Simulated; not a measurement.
# F12Co2Sn2, PBEsol: a self-consistent calculation at fixed positions

Program: an electronic-structure code (development build), plane waves with its own PAW datasets. The cell is a slab in vacuum. It was generated, and needn't be a real material.

## Input

Lengths are in Å, energies in eV and positions fractional. Keys for the starting density, mixing and convergence are left out.

```yaml
crystal:
  lattice:
    - [4.995485, 0.0, 0.0]
    - [-2.473585, 4.586525, 0.0]
    - [0.0, 0.0, 24.55611267]
  atoms:
    - { symbol: F, position: [0.044872, 0.051154, 0.45571728] }
    - { symbol: F, position: [0.369134, 0.759453, 0.62535424] }
    - { symbol: F, position: [0.521556, 0.145334, 0.38483] }
    - { symbol: F, position: [0.868512, 0.881847, 0.55697298] }
    - { symbol: F, position: [0.068225, 0.234232, 0.34614599] }
    - { symbol: F, position: [0.383745, 0.932349, 0.51989367] }
    - { symbol: F, position: [0.472321, 0.501695, 0.47927099] }
    - { symbol: F, position: [0.808715, 0.217687, 0.65385401] }
    - { symbol: F, position: [0.66495, 0.679743, 0.3791661] }
    - { symbol: F, position: [0.99472, 0.383776, 0.55043592] }
    - { symbol: F, position: [0.146403, 0.605373, 0.41332092] }
    - { symbol: F, position: [0.491944, 0.345726, 0.58669196] }
    - { symbol: Co, position: [0.769658, 0.284251, 0.46645036] }
    - { symbol: Co, position: [0.089424, 0.995781, 0.63776042] }
    - { symbol: Sn, position: [0.110799, 0.920628, 0.38201173] }
    - { symbol: Sn, position: [0.428323, 0.640489, 0.5542714] }
kpoints:
  mp_grid: { grid: [4, 4, 1], shift: [0.0, 0.5, 0.0] }
magnetization:
  spin_polarized: false
scf:
  occupations: { method: fermi_dirac, width: 0.0151 }
  lower_state_search: "off"
hamiltonian:
  pseudopotentials: { kind: paw }
  xc: pbesol
efield:
  axis: 3
  dipole_correction: true
basis:
  ecutwfc: 420
```

## Result

- Free energy: -31680.1823 eV per cell, -1980.0114 eV per atom (its zero depends on the PAW datasets)
- Energy extrapolated to zero smearing: -31680.1592 eV per cell
- Valence electrons: 146
- k-points at the start of the run: 8
- Spin: not polarised

Electrons near each atom are the smooth valence density's integral over a sphere (radii in Å: F 0.96, Co 1.39, Sn 1.40). The spheres may overlap, only waves up to 11 Å⁻¹ are summed, and the values aren't ionic charges.

| Atom | Electrons |
|---|---|
| F 1 | 6.68 |
| F 2 | 6.71 |
| F 3 | 6.75 |
| F 4 | 6.70 |
| F 5 | 6.67 |
| F 6 | 6.75 |
| F 7 | 6.66 |
| F 8 | 6.53 |
| F 9 | 6.67 |
| F 10 | 6.70 |
| F 11 | 6.70 |
| F 12 | 6.72 |
| Co 13 | 15.68 |
| Co 14 | 15.62 |
| Sn 15 | 13.12 |
| Sn 16 | 13.46 |

Long-wave Fourier components of the smooth valence density, as the integral over the cell of the density times exp(-iG·r), in electrons:

| h k l | d, Å | Re | Im |
|---|---|---|---|
| 0 0 1 | 24.556 | -119 | 2.79 |
| 0 0 2 | 12.278 | 56.7 | -2.77 |
| 0 0 3 | 8.185 | 4.69 | -0.01 |
| 0 0 4 | 6.139 | -33.4 | 2.47 |
| 0 0 5 | 4.911 | 24.4 | -1.48 |
| 0 1 0 | 4.587 | 14.0 | -6.99 |
| 0 1 1 | 4.509 | -9.64 | 9.19 |
| 0 1 -1 | 4.509 | -3.99 | 0.88 |
| 1 0 0 | 4.397 | 9.96 | -6.76 |
| 1 -1 0 | 4.377 | 4.34 | 1.27 |
| 1 0 1 | 4.328 | -1.85 | 1.50 |
| 1 0 -1 | 4.328 | -6.24 | 5.90 |
| 1 -1 1 | 4.309 | -6.16 | -1.22 |
| 1 -1 -1 | 4.309 | 4.09 | -2.73 |

This state isn't known to be the ground state. Spin polarisation was switched off, and a magnetic state may lie much lower.
